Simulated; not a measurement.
# Pr2Mn3Si4, r2SCAN: a self-consistent calculation at fixed positions

Program: an electronic-structure code (development build), plane waves with its own PAW datasets. The cell is a crystal's, with a point defect. It was generated, and needn't be a real material.

## Input

Lengths are in Å, energies in eV and positions fractional. Keys for the starting density, mixing and convergence are left out.

```yaml
crystal:
  lattice:
    - [-2.042401, 2.07978, 5.335229]
    - [4.047479, -0.030888, -0.002452]
    - [-0.061776, 8.124524, 0.05062]
  atoms:
    - { symbol: Pr, position: [0.997683, 0.964459, 0.990279] }
    - { symbol: Pr, position: [0.985497, 0.001379, 0.503235] }
    - { symbol: Mn, position: [0.484649, 0.237675, 0.630942] }
    - { symbol: Mn, position: [0.466311, 0.241758, 0.124622] }
    - { symbol: Mn, position: [0.489336, 0.742064, 0.369607] }
    - { symbol: Si, position: [0.773121, 0.384724, 0.291346] }
    - { symbol: Si, position: [0.74462, 0.367693, 0.803012] }
    - { symbol: Si, position: [0.222909, 0.594909, 0.189499] }
    - { symbol: Si, position: [0.24073, 0.625185, 0.680967] }
kpoints:
  mp_grid: { grid: [4, 5, 3], shift: [0.5, 0.0, 0.0] }
magnetization:
  spin_polarized: false
scf:
  occupations: { method: gaussian, width: 0.0392 }
  lower_state_search: standard
hamiltonian:
  pseudopotentials: { kind: paw }
  xc: r2scan
basis:
  ecutwfc: 500
```

## Result

- Free energy: -28162.8216 eV per cell, -3129.2024 eV per atom (its zero depends on the PAW datasets)
- Energy extrapolated to zero smearing: -28162.8062 eV per cell
- Valence electrons: 87
- k-points at the start of the run: 30
- Spin: not polarised

Electrons near each atom are the smooth valence density's integral over a sphere (radii in Å: Pr 1.40, Mn 1.40, Si 1.40). The spheres may overlap, only waves up to 11 Å⁻¹ are summed, and the values aren't ionic charges.

| Atom | Electrons |
|---|---|
| Pr 1 | 10.37 |
| Pr 2 | 10.36 |
| Mn 3 | 14.54 |
| Mn 4 | 14.50 |
| Mn 5 | 14.52 |
| Si 6 | 3.50 |
| Si 7 | 3.33 |
| Si 8 | 3.57 |
| Si 9 | 3.50 |

Long-wave Fourier components of the smooth valence density, as its integral over the cell times exp(-iG·r), in electrons:

| h k l | d, Å | Re | Im |
|---|---|---|---|
| 0 0 1 | 7.558 | -9.16 | -9.11 |
| 1 0 1 | 5.377 | 7.08 | 8.24 |
| 1 0 0 | 5.321 | -19.3 | -3.94 |
| 1 0 2 | 3.811 | 8.32 | 12.3 |
| 1 -1 0 | 3.784 | 11.1 | -12.3 |
| 0 1 0 | 3.781 | 10.1 | -10.4 |
| 0 0 2 | 3.779 | 7.46 | -11.8 |
| 1 0 -1 | 3.751 | 9.27 | -8.92 |
| 1 -1 1 | 3.596 | 10.3 | -10.8 |
| 0 1 1 | 3.553 | 8.40 | -5.21 |
| 0 1 -1 | 3.233 | -8.02 | -7.94 |
| 1 -1 -1 | 3.205 | -7.31 | -9.11 |
| 1 -1 2 | 2.889 | -16.2 | -1.69 |
| 2 0 1 | 2.859 | -4.35 | -6.28 |

This state isn't known to be the ground state.
